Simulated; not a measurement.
# Ag4Al2Ca4, PBE with spin-orbit coupling: a self-consistent calculation at fixed positions

Program: an electronic-structure code (development build), plane waves with its own PAW datasets. The cell is a known structure type with other elements put in, at an estimated volume. It was generated, and needn't be a real material.

## Input

Lengths are in Å, energies in eV and positions fractional. Keys for the starting density, mixing and convergence are left out.

```yaml
crystal:
  lattice:
    - [0.0, 5.887093, 0.0]
    - [5.112886, -2.943546, 0.0]
    - [1.716004, 0.0, -7.71492]
  atoms:
    - { symbol: Ag, position: [0.25821, 0.2537, 0.99652] }
    - { symbol: Ag, position: [0.00451, 0.7463, 0.50348] }
    - { symbol: Ag, position: [0.74179, 0.7463, 0.00348] }
    - { symbol: Ag, position: [0.99549, 0.2537, 0.49652] }
    - { symbol: Al, position: [0.11899, 0.0, 0.75] }
    - { symbol: Al, position: [0.88101, 0.0, 0.25] }
    - { symbol: Ca, position: [0.48, 0.6998, 0.64933] }
    - { symbol: Ca, position: [0.7802, 0.3002, 0.85067] }
    - { symbol: Ca, position: [0.52, 0.3002, 0.35067] }
    - { symbol: Ca, position: [0.2198, 0.6998, 0.14933] }
kpoints:
  mp_grid: { grid: [4, 4, 3], shift: [0.0, 0.0, 0.0] }
magnetization:
  noncollinear: true
  spin_orbit: true
scf:
  occupations: { method: fermi_dirac, width: 0.0196 }
hamiltonian:
  pseudopotentials: { kind: paw_fr }
  xc: pbe
basis:
  ecutwfc: 420
```

## Result

- Free energy: -38717.3258 eV per cell, -3871.7326 eV per atom (its zero depends on the PAW datasets)
- Energy extrapolated to zero smearing: -38717.3221 eV per cell
- Valence electrons: 122
- k-points at the start of the run: 17
- Spin: spinor wavefunctions, with every site's spin moment under 0.01 μB

Electrons near each atom are the smooth valence density's integral over a sphere (radii in Å: Ag 1.40, Al 1.40, Ca 1.40). The spheres may overlap, only waves up to 11 Å⁻¹ are summed, and the values aren't ionic charges.

| Atom | Electrons |
|---|---|
| Ag 1 | 18.20 |
| Ag 2 | 18.20 |
| Ag 3 | 18.20 |
| Ag 4 | 18.20 |
| Al 5 | 2.14 |
| Al 6 | 2.14 |
| Ca 7 | 8.42 |
| Ca 8 | 8.42 |
| Ca 9 | 8.42 |
| Ca 10 | 8.42 |

Long-wave Fourier components of the smooth valence density, as its integral over the cell times exp(-iG·r), in electrons:

| h k l | d, Å | Re | Im |
|---|---|---|---|
| 1 0 0 | 5.071 | 21.0 | 0.00 |
| 1 -1 0 | 5.071 | 21.0 | 0.00 |
| 0 1 0 | 4.991 | -7.68 | 0.00 |
| 1 0 1 | 4.470 | -30.1 | 0.00 |
| 1 -1 -1 | 4.470 | 30.1 | 0.00 |
| 1 0 -1 | 4.038 | -14.8 | 0.00 |
| 1 -1 1 | 4.038 | 14.8 | 0.00 |
| 0 0 2 | 3.857 | 48.3 | 0.00 |
| 0 1 2 | 3.434 | 24.3 | 0.00 |
| 1 0 2 | 3.248 | 15.6 | 0.00 |
| 1 -1 -2 | 3.248 | 15.6 | 0.00 |
| 2 -1 0 | 2.943 | -5.33 | 0.00 |
| 1 0 -2 | 2.919 | 35.9 | 0.00 |
| 1 -1 2 | 2.919 | 35.9 | 0.00 |

This state isn't known to be the ground state.
